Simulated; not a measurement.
# Si6N8, PBE: a self-consistent calculation at fixed positions

Program: an electronic-structure code (development build), plane waves with its own PAW datasets. The cell matches entry 2102552 of the Crystallography Open Database, at 1.021 times its volume per atom.

## Input

Lengths are in Å, energies in eV and positions fractional. Keys for the starting density, mixing and convergence are left out.

```yaml
crystal:
  lattice:
    - [3.826734, 6.628096, 0.0]
    - [-3.826734, 6.628096, 0.0]
    - [0.0, 0.0, 2.925968]
  atoms:
    - { symbol: Si, position: [0.76848, 0.40609, 0.25] }
    - { symbol: Si, position: [0.59391, 0.17457, 0.75] }
    - { symbol: Si, position: [0.82543, 0.76848, 0.25] }
    - { symbol: Si, position: [0.23152, 0.59391, 0.75] }
    - { symbol: Si, position: [0.40609, 0.82543, 0.25] }
    - { symbol: Si, position: [0.17457, 0.23152, 0.75] }
    - { symbol: "N", position: [0.03049, 0.29977, 0.25] }
    - { symbol: "N", position: [0.70023, 0.33026, 0.75] }
    - { symbol: "N", position: [0.66974, 0.03049, 0.25] }
    - { symbol: "N", position: [0.96951, 0.70023, 0.75] }
    - { symbol: "N", position: [0.29977, 0.66974, 0.25] }
    - { symbol: "N", position: [0.33026, 0.96951, 0.75] }
    - { symbol: "N", position: [0.66666, 0.66667, 0.25] }
    - { symbol: "N", position: [0.33333, 0.33333, 0.75] }
kpoints:
  mp_grid: { grid: [3, 3, 6], shift: [0.0, 0.0, 0.5] }
magnetization:
  spin_polarized: false
scf:
  occupations: { method: fermi_dirac }
  lower_state_search: "off"
hamiltonian:
  pseudopotentials: { kind: paw }
  xc: pbe
basis:
  ecutwfc: 420
```

## Result

- Free energy: -6901.8114 eV per cell, -492.9865 eV per atom (its zero depends on the PAW datasets)
- Energy extrapolated to zero smearing: -6901.8114 eV per cell
- Valence electrons: 64
- k-points at the start of the run: 9
- Spin: not polarised

Electrons near each atom are the smooth valence density's integral over a sphere (radii in Å: Si 1.40, N 1.02). The spheres may overlap, only waves up to 11 Å⁻¹ are summed, and the values aren't ionic charges.

| Atom | Electrons |
|---|---|
| Si 1 | 5.54 |
| Si 2 | 5.54 |
| Si 3 | 5.54 |
| Si 4 | 5.54 |
| Si 5 | 5.54 |
| Si 6 | 5.54 |
| N 7 | 5.32 |
| N 8 | 5.32 |
| N 9 | 5.32 |
| N 10 | 5.32 |
| N 11 | 5.32 |
| N 12 | 5.32 |
| N 13 | 5.34 |
| N 14 | 5.34 |

Long-wave Fourier components of the smooth valence density, as its integral over the cell times exp(-iG·r), in electrons:

| h k l | d, Å | Re | Im |
|---|---|---|---|
| 1 0 0 | 6.628 | -4.42 | 0.00 |
| 0 1 0 | 6.628 | -4.42 | 0.00 |
| 1 1 0 | 6.628 | -4.42 | 0.00 |
| 1 -1 0 | 3.827 | -5.41 | 0.00 |
| 1 2 0 | 3.827 | -5.41 | 0.00 |
| 2 1 0 | 3.827 | -5.41 | 0.00 |
| 2 0 0 | 3.314 | -9.79 | 0.00 |
| 0 2 0 | 3.314 | -9.79 | 0.00 |
| 2 2 0 | 3.314 | -9.79 | 0.00 |
| 0 1 1 | 2.677 | 5.61 | 0.00 |
| 0 1 -1 | 2.677 | -5.61 | 0.00 |
| 1 0 1 | 2.677 | 5.61 | 0.00 |
| 1 0 -1 | 2.677 | -5.61 | 0.00 |
| 1 1 1 | 2.677 | -5.61 | 0.00 |

This state isn't known to be the ground state.
